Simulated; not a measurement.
# Cr2F6, PBE: a self-consistent calculation at fixed positions

Program: an electronic-structure code (development build), plane waves with its own PAW datasets. The cell is disordered. It was generated, and needn't be a real material.

## Input

Lengths are in Å, energies in eV and positions fractional. Keys for the starting density, mixing and convergence are left out.

```yaml
crystal:
  lattice:
    - [5.186063, -0.616094, -0.278908]
    - [0.452701, 4.619804, 0.225841]
    - [0.306501, 0.147495, 4.334313]
  atoms:
    - { symbol: Cr, position: [0.663939, 0.464864, 0.768514] }
    - { symbol: Cr, position: [0.291061, 0.922218, 0.003183] }
    - { symbol: F, position: [0.958182, 0.256702, 0.192803] }
    - { symbol: F, position: [0.626694, 0.124063, 0.349139] }
    - { symbol: F, position: [0.30275, 0.402991, 0.250681] }
    - { symbol: F, position: [0.732981, 0.752588, 0.239138] }
    - { symbol: F, position: [0.117439, 0.325976, 0.634411] }
    - { symbol: F, position: [0.924765, 0.940002, 0.615835] }
kpoints:
  mp_grid: { grid: [4, 4, 4], shift: [0.0, 0.5, 0.5] }
magnetization:
  spin_polarized: false
scf:
  occupations: { method: fermi_dirac }
  lower_state_search: "off"
hamiltonian:
  pseudopotentials: { kind: paw }
  xc: pbe
basis:
  ecutwfc: 420
```

## Result

- Free energy: -11587.2813 eV per cell, -1448.4102 eV per atom (its zero depends on the PAW datasets)
- Energy extrapolated to zero smearing: -11586.9580 eV per cell
- Valence electrons: 70
- k-points at the start of the run: 32
- Spin: not polarised

Electrons near each atom are the smooth valence density's integral over a sphere (radii in Å: Cr 1.40, F 0.96). The spheres may overlap, only waves up to 11 Å⁻¹ are summed, and the values aren't ionic charges.

| Atom | Electrons |
|---|---|
| Cr 1 | 12.29 |
| Cr 2 | 12.31 |
| F 3 | 6.51 |
| F 4 | 6.53 |
| F 5 | 6.53 |
| F 6 | 6.54 |
| F 7 | 6.53 |
| F 8 | 6.54 |

Long-wave Fourier components of the smooth valence density, as its integral over the cell times exp(-iG·r), in electrons:

| h k l | d, Å | Re | Im |
|---|---|---|---|
| 1 0 0 | 5.228 | 0.51 | 3.98 |
| 0 1 0 | 4.628 | 1.07 | -8.46 |
| 0 0 1 | 4.330 | 2.50 | -3.72 |
| 1 -1 0 | 3.508 | 6.64 | -0.89 |
| 1 1 0 | 3.424 | 1.37 | -9.26 |
| 1 0 1 | 3.359 | -7.87 | -7.12 |
| 0 1 1 | 3.313 | 1.31 | 0.38 |
| 1 0 -1 | 3.311 | -3.13 | -11.4 |
| 0 1 -1 | 3.030 | 4.14 | 12.6 |
| 1 -1 -1 | 2.806 | -19.9 | -12.9 |
| 1 1 1 | 2.791 | 12.3 | -5.83 |
| 1 -1 1 | 2.652 | 4.64 | -5.46 |
| 2 0 0 | 2.614 | -12.3 | -4.59 |
| 1 1 -1 | 2.592 | -5.17 | -24.8 |

This state isn't known to be the ground state.
